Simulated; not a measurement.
# Os2Te4, PBEsol: a self-consistent calculation at fixed positions

Program: an electronic-structure code (development build), plane waves with its own PAW datasets. The cell is a known structure type with other elements put in, then strained and with its atoms displaced. It was generated, and needn't be a real material.

## Input

Lengths are in Å, energies in eV and positions fractional. Keys for the starting density, mixing and convergence are left out.

```yaml
crystal:
  lattice:
    - [6.38741, -0.268169, -0.030019]
    - [-0.30185, 6.87018, 0.095715]
    - [-0.016224, 0.045957, 3.330768]
  atoms:
    - { symbol: Os, position: [0.993799, 0.99997, 0.996417], spin: 2, spin_axis: [-0.38704, 0.14857, -0.91002] }
    - { symbol: Os, position: [0.506834, 0.499929, 0.488734], spin: 2, spin_axis: [0.75732, 0.58318, 0.29389] }
    - { symbol: Te, position: [0.194648, 0.347151, 0.014681] }
    - { symbol: Te, position: [0.807232, 0.650652, 0.991931] }
    - { symbol: Te, position: [0.671478, 0.13711, 0.52818] }
    - { symbol: Te, position: [0.300017, 0.861081, 0.507893] }
kpoints:
  mp_grid: { grid: [3, 3, 5], shift: [0.0, 0.0, 0.5] }
magnetization:
  noncollinear: true
  spin_orbit: false
scf:
  occupations: { method: fermi_dirac }
hamiltonian:
  pseudopotentials: { kind: paw }
  xc: pbesol
basis:
  ecutwfc: 420
```

## Result

- Free energy: -50105.6405 eV per cell, -8350.9401 eV per atom (its zero depends on the PAW datasets)
- Energy extrapolated to zero smearing: -50105.5424 eV per cell
- Valence electrons: 96
- k-points at the start of the run: 23
- Spin: spinor wavefunctions, with every site's spin moment under 0.01 μB

Electrons near each atom are the smooth valence density's integral over a sphere (radii in Å: Os 1.40, Te 1.40). The spheres may overlap, only waves up to 11 Å⁻¹ are summed, and the values aren't ionic charges.

| Atom | Electrons |
|---|---|
| Os 1 | 14.78 |
| Os 2 | 14.75 |
| Te 3 | 14.15 |
| Te 4 | 14.19 |
| Te 5 | 14.05 |
| Te 6 | 14.06 |

Long-wave Fourier components of the smooth valence density, as its integral over the cell times exp(-iG·r), in electrons:

| h k l | d, Å | Re | Im |
|---|---|---|---|
| 0 1 0 | 6.850 | 1.91 | -0.02 |
| 1 0 0 | 6.369 | -1.23 | 0.12 |
| 1 -1 0 | 4.877 | 15.7 | -2.27 |
| 1 1 0 | 4.477 | 11.8 | 0.96 |
| 0 2 0 | 3.425 | 10.4 | -0.10 |
| 0 0 1 | 3.330 | 0.25 | 1.38 |
| 2 0 0 | 3.185 | -9.04 | -2.34 |
| 1 -2 0 | 3.130 | -35.4 | -0.12 |
| 0 1 1 | 3.027 | -4.88 | 2.25 |
| 2 -1 0 | 2.987 | 20.0 | 1.50 |
| 0 1 -1 | 2.963 | -4.47 | -2.62 |
| 1 0 -1 | 2.960 | 33.6 | 0.89 |
| 1 0 1 | 2.942 | 29.1 | 0.52 |
| 1 2 0 | 2.914 | 31.6 | 2.61 |

This state isn't known to be the ground state.
